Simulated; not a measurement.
# NSi2, revPBE: a self-consistent calculation at fixed positions

Program: an electronic-structure code (development build), plane waves with its own PAW datasets. The cell is a known structure type with other elements put in, at an estimated volume. It was generated, and needn't be a real material.

## Input

Lengths are in Å, energies in eV and positions fractional. Keys for the starting density, mixing and convergence are left out.

```yaml
crystal:
  lattice:
    - [1.742162, 3.017513, 0.0]
    - [-1.742162, 3.017513, 0.0]
    - [0.0, 0.0, 3.875141]
  atoms:
    - { symbol: "N", position: [0.0, 0.0, 0.0] }
    - { symbol: Si, position: [0.3333, 0.3334, 0.5] }
    - { symbol: Si, position: [0.6666, 0.6667, 0.5] }
kpoints:
  mp_grid: { grid: [6, 6, 5], shift: [0.0, 0.0, 0.0] }
magnetization:
  spin_polarized: false
scf:
  occupations: { method: fermi_dirac, width: 0.0574 }
  lower_state_search: "off"
hamiltonian:
  pseudopotentials: { kind: paw }
  xc: revpbe
basis:
  ecutwfc: 420
```

## Result

- Free energy: -1654.3358 eV per cell, -551.4453 eV per atom (its zero depends on the PAW datasets)
- Energy extrapolated to zero smearing: -1654.3262 eV per cell
- Valence electrons: 13
- k-points at the start of the run: 39
- Spin: not polarised

Electrons near each atom are the smooth valence density's integral over a sphere (radii in Å: N 1.02, Si 1.40). The spheres may overlap, only waves up to 11 Å⁻¹ are summed, and the values aren't ionic charges.

| Atom | Electrons |
|---|---|
| N 1 | 4.33 |
| Si 2 | 4.16 |
| Si 3 | 4.16 |

Long-wave Fourier components of the smooth valence density, as its integral over the cell times exp(-iG·r), in electrons:

| h k l | d, Å | Re | Im |
|---|---|---|---|
| 0 0 1 | 3.875 | 0.20 | 0.00 |
| 0 1 0 | 3.018 | 2.24 | 0.00 |
| 1 0 0 | 3.018 | 2.24 | 0.00 |
| 1 1 0 | 3.018 | 2.24 | 0.00 |
| 0 1 1 | 2.381 | 3.06 | 0.00 |
| 0 1 -1 | 2.381 | 3.06 | 0.00 |
| 1 0 1 | 2.381 | 3.06 | 0.00 |
| 1 0 -1 | 2.381 | 3.06 | 0.00 |
| 1 1 1 | 2.381 | 3.06 | 0.00 |
| 1 1 -1 | 2.381 | 3.06 | 0.00 |
| 0 0 2 | 1.938 | 2.40 | 0.00 |
| 1 -1 0 | 1.742 | 0.90 | 0.00 |
| 1 2 0 | 1.742 | 0.90 | 0.00 |
| 2 1 0 | 1.742 | 0.90 | 0.00 |

This state isn't known to be the ground state.
